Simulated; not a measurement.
# LaAu, r2SCAN with spin-orbit coupling: a self-consistent calculation at fixed positions

Program: an electronic-structure code (development build), plane waves with its own PAW datasets. The cell is a known structure type with other elements put in, then strained and with its atoms displaced. It was generated, and needn't be a real material.

## Input

Lengths are in Å, energies in eV and positions fractional. Keys for the starting density, mixing and convergence are left out.

```yaml
crystal:
  lattice:
    - [3.56238, 0.011667, -0.005081]
    - [0.011667, 3.602383, -0.051296]
    - [-0.005081, -0.051296, 3.625202]
  atoms:
    - { symbol: La, position: [0.5013, 0.48182, 0.543198] }
    - { symbol: Au, position: [0.988891, 0.984719, 0.005772] }
kpoints:
  mp_grid: { grid: [5, 5, 5], shift: [0.5, 0.0, 0.0] }
magnetization:
  noncollinear: true
  spin_orbit: true
scf:
  occupations: { method: fermi_dirac }
hamiltonian:
  pseudopotentials: { kind: paw_fr }
  xc: r2scan
basis:
  ecutwfc: 500
```

## Result

- Free energy: -19390.6390 eV per cell, -9695.3195 eV per atom (its zero depends on the PAW datasets)
- Energy extrapolated to zero smearing: -19390.6086 eV per cell
- Valence electrons: 30
- k-points at the start of the run: 63
- Spin: spinor wavefunctions, with every site's spin moment under 0.01 μB

Electrons near each atom are the smooth valence density's integral over a sphere (radii in Å: La 1.40, Au 1.40). The spheres may overlap, only waves up to 11 Å⁻¹ are summed, and the values aren't ionic charges.

| Atom | Electrons |
|---|---|
| La 1 | 8.32 |
| Au 2 | 18.04 |

Long-wave Fourier components of the smooth valence density, as its integral over the cell times exp(-iG·r), in electrons:

| h k l | d, Å | Re | Im |
|---|---|---|---|
| 0 0 1 | 3.624 | 8.49 | 0.95 |
| 0 1 0 | 3.601 | 8.26 | 0.70 |
| 1 0 0 | 3.562 | 8.26 | 0.99 |
| 0 1 -1 | 2.591 | 12.8 | 2.44 |
| 1 0 -1 | 2.544 | 12.6 | 1.79 |
| 1 1 0 | 2.541 | 12.6 | 1.93 |
| 1 0 1 | 2.537 | 12.6 | -0.44 |
| 1 -1 0 | 2.525 | 12.6 | -0.60 |
| 0 1 1 | 2.519 | 12.5 | 0.15 |
| 1 1 -1 | 2.102 | 5.74 | 0.86 |
| 1 -1 1 | 2.089 | 5.84 | 0.20 |
| 1 1 1 | 2.059 | 5.60 | 1.21 |
| 1 -1 -1 | 2.054 | 5.64 | -0.17 |
| 0 0 2 | 1.812 | 6.52 | -0.83 |

This state isn't known to be the ground state.
